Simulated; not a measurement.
# Zr2Rh6O8, PBE: a self-consistent calculation at fixed positions

Program: an electronic-structure code (development build), plane waves with its own PAW datasets. The cell is a known structure type with other elements put in, at an estimated volume. It was generated, and needn't be a real material.

## Input

Lengths are in Å, energies in eV and positions fractional. Keys for the starting density, mixing and convergence are left out.

```yaml
crystal:
  lattice:
    - [5.460406, 0.0, 0.0]
    - [0.0, 5.460406, 0.0]
    - [0.0, 0.0, 5.460406]
  atoms:
    - { symbol: Zr, position: [0.0, 0.0, 0.0] }
    - { symbol: Zr, position: [0.5, 0.5, 0.5] }
    - { symbol: Rh, position: [0.25, 0.0, 0.5] }
    - { symbol: Rh, position: [0.5, 0.75, 0.0] }
    - { symbol: Rh, position: [0.75, 0.0, 0.5] }
    - { symbol: Rh, position: [0.5, 0.25, 0.0] }
    - { symbol: Rh, position: [0.0, 0.5, 0.75] }
    - { symbol: Rh, position: [0.0, 0.5, 0.25] }
    - { symbol: O, position: [0.25, 0.25, 0.25] }
    - { symbol: O, position: [0.25, 0.75, 0.75] }
    - { symbol: O, position: [0.75, 0.75, 0.25] }
    - { symbol: O, position: [0.75, 0.25, 0.75] }
    - { symbol: O, position: [0.75, 0.75, 0.75] }
    - { symbol: O, position: [0.75, 0.25, 0.25] }
    - { symbol: O, position: [0.25, 0.25, 0.75] }
    - { symbol: O, position: [0.25, 0.75, 0.25] }
kpoints:
  mp_grid: { grid: [4, 4, 4], shift: [0.5, 0.5, 0.5] }
magnetization:
  spin_polarized: false
scf:
  occupations: { method: fermi_dirac, width: 0.024 }
  lower_state_search: "off"
hamiltonian:
  pseudopotentials: { kind: paw }
  xc: pbe
basis:
  ecutwfc: 420
```

## Result

- Free energy: -51320.9191 eV per cell, -3207.5574 eV per atom (its zero depends on the PAW datasets)
- Energy extrapolated to zero smearing: -51320.9130 eV per cell
- Valence electrons: 174
- k-points at the start of the run: 4
- Spin: not polarised

Electrons near each atom are the smooth valence density's integral over a sphere (radii in Å: Zr 1.40, Rh 1.40, O 0.95). The spheres may overlap, only waves up to 11 Å⁻¹ are summed, and the values aren't ionic charges.

| Atom | Electrons |
|---|---|
| Zr 1 | 10.00 |
| Zr 2 | 10.00 |
| Rh 3 | 17.22 |
| Rh 4 | 17.22 |
| Rh 5 | 17.22 |
| Rh 6 | 17.22 |
| Rh 7 | 17.22 |
| Rh 8 | 17.22 |
| O 9 | 5.88 |
| O 10 | 5.88 |
| O 11 | 5.88 |
| O 12 | 5.88 |
| O 13 | 5.88 |
| O 14 | 5.88 |
| O 15 | 5.88 |
| O 16 | 5.88 |

Long-wave Fourier components of the smooth valence density, as its integral over the cell times exp(-iG·r), in electrons:

| h k l | d, Å | Re | Im |
|---|---|---|---|
| 0 1 1 | 3.861 | -10.5 | 0.00 |
| 0 1 -1 | 3.861 | -10.5 | 0.00 |
| 1 0 1 | 3.861 | -10.5 | 0.00 |
| 1 0 -1 | 3.861 | -10.5 | 0.00 |
| 1 1 0 | 3.861 | -10.5 | 0.00 |
| 1 -1 0 | 3.861 | -10.5 | 0.00 |
| 0 0 2 | 2.730 | -2.36 | 0.00 |
| 0 2 0 | 2.730 | -2.36 | 0.00 |
| 2 0 0 | 2.730 | -2.36 | 0.00 |
| 0 1 2 | 2.442 | 35.0 | 0.00 |
| 0 1 -2 | 2.442 | 35.0 | 0.00 |
| 0 2 1 | 2.442 | -35.0 | 0.00 |
| 0 2 -1 | 2.442 | -35.0 | 0.00 |
| 1 0 2 | 2.442 | -35.0 | 0.00 |

This state isn't known to be the ground state.
